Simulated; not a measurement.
# Pr6In2NBiCa3, a composed functional: a self-consistent calculation at fixed positions

Program: an electronic-structure code (development build), plane waves with its own PAW datasets. The cell is a stack of two films. It was generated, and needn't be a real material.

## Input

Lengths are in Å, energies in eV and positions fractional. Keys for the starting density, mixing and convergence are left out.

```yaml
crystal:
  lattice:
    - [4.964264, -0.002347, 0.053701]
    - [0.002347, -4.853008, 0.028072]
    - [0.171633, -0.089721, 16.045699]
  atoms:
    - { symbol: Pr, position: [0.070085, 0.44484, 0.245171] }
    - { symbol: Pr, position: [0.111763, 0.442927, 0.553265] }
    - { symbol: Pr, position: [0.088716, 0.953506, 0.071454] }
    - { symbol: Pr, position: [0.133707, 0.891973, 0.391176] }
    - { symbol: Pr, position: [0.581914, 0.410005, 0.084402] }
    - { symbol: Pr, position: [0.584983, 0.447078, 0.391588] }
    - { symbol: In, position: [0.57742, 0.942647, 0.237419] }
    - { symbol: In, position: [0.568951, 0.923257, 0.566987] }
    - { symbol: "N", position: [0.534332, 0.604557, 0.903913] }
    - { symbol: Bi, position: [0.052464, 0.123147, 0.741501] }
    - { symbol: Ca, position: [0.506815, 0.11622, 0.894985] }
    - { symbol: Ca, position: [0.032725, 0.630287, 0.896056] }
    - { symbol: Ca, position: [0.557382, 0.618865, 0.750462] }
kpoints:
  mp_grid: { grid: [4, 4, 2], shift: [0.0, 0.5, 0.0] }
magnetization:
  spin_polarized: false
scf:
  occupations: { method: fermi_dirac }
  lower_state_search: standard
hamiltonian:
  pseudopotentials: { kind: paw }
  xc: { exchange: r2scan, correlation: pbesol }
basis:
  ecutwfc: 500
```

## Result

- Free energy: -71279.0393 eV per cell, -5483.0030 eV per atom (its zero depends on the PAW datasets)
- Energy extrapolated to zero smearing: -71278.2439 eV per cell
- Valence electrons: 154
- k-points at the start of the run: 16
- Spin: not polarised

Electrons near each atom are the smooth valence density's integral over a sphere (radii in Å: Pr 1.40, In 1.40, N 1.02, Bi 1.40, Ca 1.40). The spheres may overlap, only waves up to 11 Å⁻¹ are summed, and the values aren't ionic charges.

| Atom | Electrons |
|---|---|
| Pr 1 | 10.47 |
| Pr 2 | 10.38 |
| Pr 3 | 10.47 |
| Pr 4 | 10.53 |
| Pr 5 | 10.44 |
| Pr 6 | 10.51 |
| In 7 | 11.52 |
| In 8 | 11.43 |
| N 9 | 4.72 |
| Bi 10 | 12.96 |
| Ca 11 | 8.54 |
| Ca 12 | 8.49 |
| Ca 13 | 8.41 |

Long-wave Fourier components of the smooth valence density, as its integral over the cell times exp(-iG·r), in electrons:

| h k l | d, Å | Re | Im |
|---|---|---|---|
| 0 0 1 | 16.042 | -0.69 | -4.55 |
| 0 0 2 | 8.021 | -5.25 | 5.48 |
| 0 0 3 | 5.347 | -6.58 | 1.61 |
| 1 0 0 | 4.963 | -6.19 | -4.45 |
| 0 1 0 | 4.853 | 0.94 | 2.94 |
| 1 0 1 | 4.771 | -0.06 | 5.29 |
| 1 0 -1 | 4.713 | -2.34 | 0.76 |
| 0 1 1 | 4.660 | 0.43 | -0.34 |
| 0 1 -1 | 4.630 | -1.81 | -3.82 |
| 1 0 2 | 4.262 | -2.11 | -5.00 |
| 1 0 -2 | 4.181 | -6.47 | -0.17 |
| 0 1 2 | 4.173 | -10.2 | -4.23 |
| 0 1 -2 | 4.131 | 2.06 | 11.4 |
| 0 0 4 | 4.011 | -1.00 | -9.34 |

This state isn't known to be the ground state.
